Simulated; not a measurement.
# ZnPtC6N6, r2SCAN: a self-consistent calculation at fixed positions

Program: an electronic-structure code (development build), plane waves with its own PAW datasets. The cell is strained, with displaced atoms. It was generated, and needn't be a real material.

## Input

Lengths are in Å, energies in eV and positions fractional. Keys for the starting density, mixing and convergence are left out.

```yaml
crystal:
  lattice:
    - [0.0117778, 5.35469596, 5.36090947]
    - [5.40362425, 0.02574706, 5.3469402]
    - [5.4681704, 5.40527284, -0.03879908]
  atoms:
    - { symbol: Zn, position: [0.50033538, 0.49630537, 0.50148057] }
    - { symbol: Pt, position: [0.99873022, 0.00513487, 0.9970824] }
    - { symbol: C, position: [0.19381503, 0.18763233, 0.81151361] }
    - { symbol: C, position: [0.80844124, 0.80375009, 0.19100855] }
    - { symbol: C, position: [0.80937272, 0.19331177, 0.1923543] }
    - { symbol: C, position: [0.19156419, 0.8056618, 0.80678207] }
    - { symbol: C, position: [0.19679505, 0.80520904, 0.19161591] }
    - { symbol: C, position: [0.80251412, 0.19800684, 0.80178286] }
    - { symbol: "N", position: [0.29800367, 0.29450496, 0.70251594] }
    - { symbol: "N", position: [0.70111942, 0.70176485, 0.29497602] }
    - { symbol: "N", position: [0.69920159, 0.29822663, 0.29534158] }
    - { symbol: "N", position: [0.29134052, 0.70364792, 0.70546692] }
    - { symbol: "N", position: [0.29624743, 0.70906128, 0.29825291] }
    - { symbol: "N", position: [0.70133248, 0.29804715, 0.70592605] }
kpoints:
  mp_grid: { grid: [3, 3, 3], shift: [0.0, 0.5, 0.5] }
magnetization:
  spin_polarized: false
scf:
  occupations: { method: gaussian, width: 0.2953 }
  lower_state_search: "off"
hamiltonian:
  pseudopotentials: { kind: paw }
  xc: r2scan
basis:
  ecutwfc: 500
```

## Result

- Free energy: -19675.7190 eV per cell, -1405.4085 eV per atom (its zero depends on the PAW datasets)
- Energy extrapolated to zero smearing: -19675.7190 eV per cell
- Valence electrons: 84
- k-points at the start of the run: 14
- Spin: not polarised

Electrons near each atom are the smooth valence density's integral over a sphere (radii in Å: Zn 1.40, Pt 1.40, C 1.06, N 1.02). The spheres may overlap, only waves up to 11 Å⁻¹ are summed, and the values aren't ionic charges.

| Atom | Electrons |
|---|---|
| Zn 1 | 11.17 |
| Pt 2 | 17.41 |
| C 3 | 4.75 |
| C 4 | 4.74 |
| C 5 | 4.73 |
| C 6 | 4.82 |
| C 7 | 4.81 |
| C 8 | 5.03 |
| N 9 | 5.39 |
| N 10 | 5.41 |
| N 11 | 5.40 |
| N 12 | 5.46 |
| N 13 | 5.46 |
| N 14 | 5.60 |

Long-wave Fourier components of the smooth valence density, as its integral over the cell times exp(-iG·r), in electrons:

| h k l | d, Å | Re | Im |
|---|---|---|---|
| 0 0 1 | 6.283 | 4.40 | 0.45 |
| 1 1 1 | 6.223 | 3.67 | -0.18 |
| 1 0 0 | 6.205 | 3.97 | 0.03 |
| 0 1 0 | 6.184 | 4.12 | -0.65 |
| 0 1 1 | 5.429 | 44.0 | 0.02 |
| 1 1 0 | 5.373 | 44.0 | -0.32 |
| 1 0 1 | 5.367 | 43.7 | 0.45 |
| 1 1 2 | 3.844 | 14.0 | 0.42 |
| 1 0 -1 | 3.838 | 14.3 | -0.17 |
| 0 1 -1 | 3.806 | 13.9 | -0.34 |
| 1 2 1 | 3.801 | 14.0 | -1.06 |
| 1 -1 0 | 3.790 | 13.8 | -0.44 |
| 2 1 1 | 3.788 | 14.0 | 0.40 |
| 0 1 2 | 3.290 | 3.43 | 0.05 |

This state isn't known to be the ground state.
